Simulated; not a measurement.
# NdAuIn3, a composed functional: a self-consistent calculation at fixed positions

Program: an electronic-structure code (development build), plane waves with its own PAW datasets. The cell is a known structure type with other elements put in, then strained and with its atoms displaced. It was generated, and needn't be a real material.

## Input

Lengths are in Å, energies in eV and positions fractional. Keys for the starting density, mixing and convergence are left out.

```yaml
crystal:
  lattice:
    - [-0.01228, 4.637494, -0.020241]
    - [4.621532, -0.01228, 0.003939]
    - [2.299749, 2.337669, -5.719069]
  atoms:
    - { symbol: Nd, position: [0.565397, 0.5716, 0.865389] }
    - { symbol: Au, position: [0.183176, 0.17846, 0.630308] }
    - { symbol: In, position: [0.952545, 0.969808, 0.086782] }
    - { symbol: In, position: [0.818862, 0.306824, 0.363886] }
    - { symbol: In, position: [0.3211, 0.815176, 0.36102] }
kpoints:
  mp_grid: { grid: [4, 4, 3], shift: [0.5, 0.5, 0.5] }
magnetization:
  spin_polarized: false
scf:
  occupations: { method: fermi_dirac }
  lower_state_search: "off"
hamiltonian:
  pseudopotentials: { kind: paw }
  xc: { exchange: { slater: 0.3, b88: 0.7 }, correlation: pbe }
basis:
  ecutwfc: 420
```

## Result

- Free energy: -36995.8299 eV per cell, -7399.1660 eV per atom (its zero depends on the PAW datasets)
- Energy extrapolated to zero smearing: -36995.4713 eV per cell
- Valence electrons: 72
- k-points at the start of the run: 24
- Spin: not polarised

Electrons near each atom are the smooth valence density's integral over a sphere (radii in Å: Nd 1.40, Au 1.40, In 1.40). The spheres may overlap, only waves up to 11 Å⁻¹ are summed, and the values aren't ionic charges.

| Atom | Electrons |
|---|---|
| Nd 1 | 11.42 |
| Au 2 | 17.95 |
| In 3 | 11.71 |
| In 4 | 11.58 |
| In 5 | 11.58 |

Long-wave Fourier components of the smooth valence density, as its integral over the cell times exp(-iG·r), in electrons:

| h k l | d, Å | Re | Im |
|---|---|---|---|
| 0 0 1 | 5.711 | -8.84 | -2.02 |
| 1 0 1 | 4.310 | 6.80 | 7.44 |
| 0 1 0 | 4.287 | 8.17 | -7.74 |
| 1 0 0 | 4.284 | 6.77 | -6.99 |
| 0 1 1 | 4.282 | 5.67 | 6.78 |
| 1 -1 0 | 3.282 | 11.6 | 1.72 |
| 1 1 1 | 3.265 | 11.5 | -0.61 |
| 1 0 2 | 2.955 | -7.39 | -15.3 |
| 0 1 -1 | 2.941 | -7.35 | 15.0 |
| 0 1 2 | 2.936 | -8.07 | -16.0 |
| 1 0 -1 | 2.930 | -7.80 | 15.1 |
| 0 0 2 | 2.855 | -0.48 | 2.75 |
| 1 -1 1 | 2.855 | 13.0 | 20.5 |
| 1 1 2 | 2.840 | 10.9 | 19.4 |

This state isn't known to be the ground state.
